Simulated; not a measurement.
# Be, a composed functional: a self-consistent calculation at fixed positions

Program: an electronic-structure code (development build), plane waves with its own PAW datasets. The cell is a known structure type with other elements put in, then strained and with its atoms displaced. It was generated, and needn't be a real material.

## Input

Lengths are in Å, energies in eV and positions fractional. Keys for the starting density, mixing and convergence are left out.

```yaml
crystal:
  lattice:
    - [-1.402877, 1.366829, 1.127399]
    - [1.40532, -1.396705, 1.166652]
    - [1.386046, 1.379875, -1.163684]
  atoms:
    - { symbol: Be, position: [0.052338, 0.991146, 0.063433] }
kpoints:
  mp_grid: { grid: [10, 10, 9], shift: [0.5, 0.5, 0.5] }
magnetization:
  spin_polarized: false
scf:
  occupations: { method: fermi_dirac }
  lower_state_search: "off"
hamiltonian:
  pseudopotentials: { kind: paw }
  xc: { exchange: r2scan, correlation: pbe }
basis:
  ecutwfc: 500
```

## Result

- Free energy: -93.1987 eV per cell, -93.1987 eV per atom (its zero depends on the PAW datasets)
- Energy extrapolated to zero smearing: -93.1959 eV per cell
- Valence electrons: 2
- k-points at the start of the run: 450
- Spin: not polarised

Electrons near each atom are the smooth valence density's integral over a sphere (radii in Å: Be 1.31). The spheres may overlap, only waves up to 11 Å⁻¹ are summed, and the values aren't ionic charges.

| Atom | Electrons |
|---|---|
| Be 1 | 2.16 |

Long-wave Fourier components of the smooth valence density, as its integral over the cell times exp(-iG·r), in electrons:

| h k l | d, Å | Re | Im |
|---|---|---|---|
| 1 -1 0 | 1.969 | 0.03 | -0.01 |
| 0 1 -1 | 1.783 | -0.06 | -0.03 |
| 0 1 0 | 1.774 | -0.07 | 0.00 |
| 1 0 -1 | 1.770 | -0.07 | 0.00 |
| 1 0 0 | 1.738 | -0.07 | 0.02 |
| 1 -1 -1 | 1.396 | -0.04 | 0.00 |
| 1 -1 1 | 1.373 | -0.03 | 0.03 |
| 1 1 -1 | 1.147 | -0.04 | 0.00 |
| 1 -2 0 | 1.104 | -0.02 | 0.01 |
| 1 -2 1 | 1.101 | -0.01 | 0.02 |
| 1 0 -2 | 1.094 | -0.02 | -0.01 |
| 0 1 -2 | 1.092 | -0.01 | -0.02 |
| 2 -1 -1 | 1.091 | -0.02 | 0.01 |
| 0 1 1 | 1.085 | -0.02 | 0.01 |

This state isn't known to be the ground state.
